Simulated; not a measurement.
# Cu8BaAs4, PBE: a self-consistent calculation at fixed positions

Program: an electronic-structure code (development build), plane waves with its own PAW datasets. The cell is strained, with displaced atoms. It was generated, and needn't be a real material.

## Input

Lengths are in Å, energies in eV and positions fractional. Keys for the starting density, mixing and convergence are left out.

```yaml
crystal:
  lattice:
    - [0.001149, -0.000128, 3.952213]
    - [5.204049, -5.200617, 1.977789]
    - [5.205267, 5.202984, -1.974762]
  atoms:
    - { symbol: Cu, position: [0.332902, 0.663858, 0.389514] }
    - { symbol: Cu, position: [0.036612, 0.635846, 0.641521] }
    - { symbol: Cu, position: [0.655531, 0.355825, 0.613335] }
    - { symbol: Cu, position: [0.026636, 0.388637, 0.36699] }
    - { symbol: Cu, position: [0.66067, 0.544949, 0.90848] }
    - { symbol: Cu, position: [0.225142, 0.125428, 0.547485] }
    - { symbol: Cu, position: [0.293675, 0.452626, 0.110379] }
    - { symbol: Cu, position: [0.759108, 0.90521, 0.451901] }
    - { symbol: Ba, position: [0.953942, 0.007173, 0.998503] }
    - { symbol: As, position: [0.437471, 0.818479, 0.689246] }
    - { symbol: As, position: [0.237666, 0.316686, 0.817589] }
    - { symbol: As, position: [0.556827, 0.198032, 0.299411] }
    - { symbol: As, position: [0.789419, 0.670876, 0.203575] }
kpoints:
  mp_grid: { grid: [5, 3, 3], shift: [0.5, 0.0, 0.0] }
magnetization:
  spin_polarized: false
scf:
  occupations: { method: fermi_dirac }
  lower_state_search: "off"
hamiltonian:
  pseudopotentials: { kind: paw }
  xc: pbe
basis:
  ecutwfc: 420
```

## Result

- Free energy: -78377.4295 eV per cell, -6029.0330 eV per atom (its zero depends on the PAW datasets)
- Energy extrapolated to zero smearing: -78377.3429 eV per cell
- Valence electrons: 222
- k-points at the start of the run: 23
- Spin: not polarised

Electrons near each atom are the smooth valence density's integral over a sphere (radii in Å: Cu 1.40, Ba 1.40, As 1.40). The spheres may overlap, only waves up to 11 Å⁻¹ are summed, and the values aren't ionic charges.

| Atom | Electrons |
|---|---|
| Cu 1 | 18.84 |
| Cu 2 | 18.73 |
| Cu 3 | 18.65 |
| Cu 4 | 18.85 |
| Cu 5 | 18.65 |
| Cu 6 | 18.71 |
| Cu 7 | 18.87 |
| Cu 8 | 18.65 |
| Ba 9 | 7.37 |
| As 10 | 14.29 |
| As 11 | 14.27 |
| As 12 | 14.28 |
| As 13 | 14.39 |

Long-wave Fourier components of the smooth valence density, as its integral over the cell times exp(-iG·r), in electrons:

| h k l | d, Å | Re | Im |
|---|---|---|---|
| 0 0 1 | 7.360 | -48.1 | -1.81 |
| 0 1 0 | 7.357 | -47.0 | -1.07 |
| 0 1 1 | 5.205 | -21.8 | 1.04 |
| 0 1 -1 | 5.202 | -21.2 | -4.56 |
| 1 1 0 | 3.696 | -20.1 | 8.73 |
| 1 1 -1 | 3.695 | -18.7 | -8.46 |
| 1 0 0 | 3.695 | -8.01 | -7.83 |
| 1 0 -1 | 3.694 | -12.6 | 7.50 |
| 0 0 2 | 3.680 | 5.99 | 0.28 |
| 0 2 0 | 3.678 | -3.99 | 0.78 |
| 0 1 2 | 3.292 | 18.2 | -1.69 |
| 0 2 1 | 3.291 | 20.9 | -4.72 |
| 0 1 -2 | 3.291 | 13.7 | -2.51 |
| 0 2 -1 | 3.290 | 33.7 | 2.04 |

This state isn't known to be the ground state.
